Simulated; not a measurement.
# O2CoCs2, a composed functional: a self-consistent calculation at fixed positions

Program: an electronic-structure code (development build), plane waves with its own PAW datasets. The cell is a known structure type with other elements put in, then strained and with its atoms displaced. It was generated, and needn't be a real material.

## Input

Lengths are in Å, energies in eV and positions fractional. Keys for the starting density, mixing and convergence are left out.

```yaml
crystal:
  lattice:
    - [-0.005762, 4.274762, -0.125078]
    - [4.276969, -0.005762, 0.019706]
    - [2.102737, 2.343107, -7.109699]
  atoms:
    - { symbol: O, position: [0.120291, 0.100439, 0.739806] }
    - { symbol: O, position: [0.900412, 0.887189, 0.268609] }
    - { symbol: Co, position: [0.948701, 0.98388, 0.981562] }
    - { symbol: Cs, position: [0.350013, 0.359316, 0.288516] }
    - { symbol: Cs, position: [0.668364, 0.645538, 0.686209] }
kpoints:
  mp_grid: { grid: [5, 5, 3], shift: [0.0, 0.0, 0.0] }
magnetization:
  spin_polarized: false
scf:
  occupations: { method: tetrahedron }
  lower_state_search: "off"
hamiltonian:
  pseudopotentials: { kind: paw }
  xc: { exchange: r2scan, correlation: pbe }
basis:
  ecutwfc: 500
```

## Result

- Free energy: -17636.9292 eV per cell, -3527.3858 eV per atom (its zero depends on the PAW datasets)
- Valence electrons: 47
- k-points at the start of the run: 38
- Spin: not polarised

Electrons near each atom are the smooth valence density's integral over a sphere (radii in Å: O 0.95, Co 1.39, Cs 1.40). The spheres may overlap, only waves up to 11 Å⁻¹ are summed, and the values aren't ionic charges.

| Atom | Electrons |
|---|---|
| O 1 | 5.63 |
| O 2 | 5.51 |
| Co 3 | 16.85 |
| Cs 4 | 6.71 |
| Cs 5 | 6.72 |

Long-wave Fourier components of the smooth valence density, as its integral over the cell times exp(-iG·r), in electrons:

| h k l | d, Å | Re | Im |
|---|---|---|---|
| 0 0 1 | 7.048 | 10.3 | 1.42 |
| 1 0 1 | 4.154 | 12.8 | 5.32 |
| 0 1 0 | 4.103 | 16.4 | 1.87 |
| 0 1 1 | 4.082 | 14.4 | 2.74 |
| 1 0 0 | 4.021 | 16.4 | 4.26 |
| 0 0 2 | 3.524 | -3.03 | 2.70 |
| 1 0 2 | 3.256 | 9.26 | 8.49 |
| 0 1 -1 | 3.177 | 12.6 | -1.19 |
| 0 1 2 | 3.148 | 10.1 | 5.21 |
| 1 0 -1 | 3.071 | 12.0 | 2.04 |
| 1 -1 0 | 3.025 | 27.3 | 1.51 |
| 1 1 1 | 3.018 | 25.5 | 5.98 |
| 1 -1 1 | 2.829 | 9.57 | 4.02 |
| 1 1 2 | 2.810 | 4.60 | 7.49 |

This state isn't known to be the ground state.
